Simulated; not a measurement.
# F2Pt2, a composed functional: a self-consistent calculation at fixed positions

Program: an electronic-structure code (development build), plane waves with its own PAW datasets. The cell is a known structure type with other elements put in, at an estimated volume. It was generated, and needn't be a real material.

## Input

Lengths are in Å, energies in eV and positions fractional. Keys for the starting density, mixing and convergence are left out.

```yaml
crystal:
  lattice:
    - [2.903482, 0.0, 0.0]
    - [-1.451741, 2.514492, 0.0]
    - [-1.451741, 0.838164, 7.443323]
  atoms:
    - { symbol: F, position: [0.3914, 0.6086, 0.1742] }
    - { symbol: F, position: [0.6086, 0.3914, 0.8258] }
    - { symbol: Pt, position: [0.2137, 0.7863, 0.6411] }
    - { symbol: Pt, position: [0.7863, 0.2137, 0.3589] }
kpoints:
  mp_grid: { grid: [7, 7, 3], shift: [0.0, 0.0, 0.5] }
magnetization:
  spin_polarized: false
scf:
  occupations: { method: fermi_dirac }
  lower_state_search: "off"
hamiltonian:
  pseudopotentials: { kind: paw }
  xc: { exchange: { rpbe: 0.42, b88: 0.58 }, correlation: lyp }
basis:
  ecutwfc: 420
```

## Result

- Free energy: -26693.5127 eV per cell, -6673.3782 eV per atom (its zero depends on the PAW datasets)
- Energy extrapolated to zero smearing: -26693.4555 eV per cell
- Valence electrons: 50
- k-points at the start of the run: 44
- Spin: not polarised

Electrons near each atom are the smooth valence density's integral over a sphere (radii in Å: F 0.96, Pt 1.40). The spheres may overlap, only waves up to 11 Å⁻¹ are summed, and the values aren't ionic charges.

| Atom | Electrons |
|---|---|
| F 1 | 6.69 |
| F 2 | 6.69 |
| Pt 3 | 17.01 |
| Pt 4 | 17.01 |

Long-wave Fourier components of the smooth valence density, as its integral over the cell times exp(-iG·r), in electrons:

| h k l | d, Å | Re | Im |
|---|---|---|---|
| 0 0 1 | 7.443 | -14.6 | 0.00 |
| 0 0 2 | 3.722 | -11.5 | 0.00 |
| 0 1 0 | 2.499 | -3.42 | 0.00 |
| 1 0 0 | 2.499 | -3.42 | 0.00 |
| 1 -1 -1 | 2.499 | -3.42 | 0.00 |
| 0 0 3 | 2.481 | 6.15 | 0.00 |
| 0 1 1 | 2.453 | -13.6 | 0.00 |
| 1 0 -1 | 2.453 | -13.6 | 0.00 |
| 1 -1 0 | 2.453 | -13.6 | 0.00 |
| 1 0 1 | 2.293 | 1.35 | 0.00 |
| 1 -1 -2 | 2.293 | 1.35 | 0.00 |
| 0 1 -1 | 2.293 | 1.35 | 0.00 |
| 1 0 -2 | 2.191 | 21.9 | 0.00 |
| 1 -1 1 | 2.191 | 21.9 | 0.00 |

This state isn't known to be the ground state.
